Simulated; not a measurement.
# N2Al2Sr3, PBE: a self-consistent calculation at fixed positions

Program: an electronic-structure code (development build), plane waves with its own PAW datasets. The cell is a known structure type with other elements put in, then strained and with its atoms displaced. It was generated, and needn't be a real material.

## Input

Lengths are in Å, energies in eV and positions fractional. Keys for the starting density, mixing and convergence are left out.

```yaml
crystal:
  lattice:
    - [-0.008071, 0.054495, 4.603825]
    - [4.020712, -0.035784, -0.007289]
    - [1.935069, 9.225492, -2.196462]
  atoms:
    - { symbol: "N", position: [0.327924, 0.620586, 0.717988] }
    - { symbol: "N", position: [0.625457, 0.353686, 0.278519] }
    - { symbol: Al, position: [0.447393, 0.076908, 0.869265] }
    - { symbol: Al, position: [0.563691, 0.926511, 0.129821] }
    - { symbol: Sr, position: [0.004874, 0.481747, 0.003265] }
    - { symbol: Sr, position: [0.189629, 0.814301, 0.368838] }
    - { symbol: Sr, position: [0.818974, 0.177012, 0.627879] }
kpoints:
  mp_grid: { grid: [4, 5, 2], shift: [0.5, 0.0, 0.5] }
magnetization:
  spin_polarized: false
scf:
  occupations: { method: fermi_dirac, width: 0.0792 }
  lower_state_search: "off"
hamiltonian:
  pseudopotentials: { kind: paw }
  xc: pbe
basis:
  ecutwfc: 420
```

## Result

- Free energy: -12474.6499 eV per cell, -1782.0928 eV per atom (its zero depends on the PAW datasets)
- Energy extrapolated to zero smearing: -12474.6171 eV per cell
- Valence electrons: 46
- k-points at the start of the run: 20
- Spin: not polarised

Electrons near each atom are the smooth valence density's integral over a sphere (radii in Å: N 1.02, Al 1.40, Sr 1.40). The spheres may overlap, only waves up to 11 Å⁻¹ are summed, and the values aren't ionic charges.

| Atom | Electrons |
|---|---|
| N 1 | 4.42 |
| N 2 | 4.43 |
| Al 3 | 2.00 |
| Al 4 | 2.02 |
| Sr 5 | 8.10 |
| Sr 6 | 8.01 |
| Sr 7 | 8.00 |

Long-wave Fourier components of the smooth valence density, as its integral over the cell times exp(-iG·r), in electrons:

| h k l | d, Å | Re | Im |
|---|---|---|---|
| 0 0 1 | 9.268 | -1.55 | -0.32 |
| 0 0 2 | 4.634 | -2.32 | -0.49 |
| 1 0 0 | 4.492 | 4.25 | -1.00 |
| 1 0 -1 | 4.443 | 3.62 | -0.94 |
| 0 1 0 | 3.943 | -4.24 | -1.01 |
| 0 1 1 | 3.915 | -4.11 | -0.87 |
| 1 0 1 | 3.733 | 1.45 | 1.06 |
| 1 0 -2 | 3.650 | 1.34 | 1.43 |
| 0 1 -1 | 3.397 | -8.08 | -0.41 |
| 0 1 2 | 3.343 | -7.34 | -0.16 |
| 0 0 3 | 3.089 | 15.3 | 0.04 |
| 1 -1 -1 | 3.033 | 10.8 | 0.41 |
| 1 1 0 | 3.023 | 10.5 | 1.28 |
| 1 0 2 | 2.921 | 14.2 | -0.16 |

This state isn't known to be the ground state.
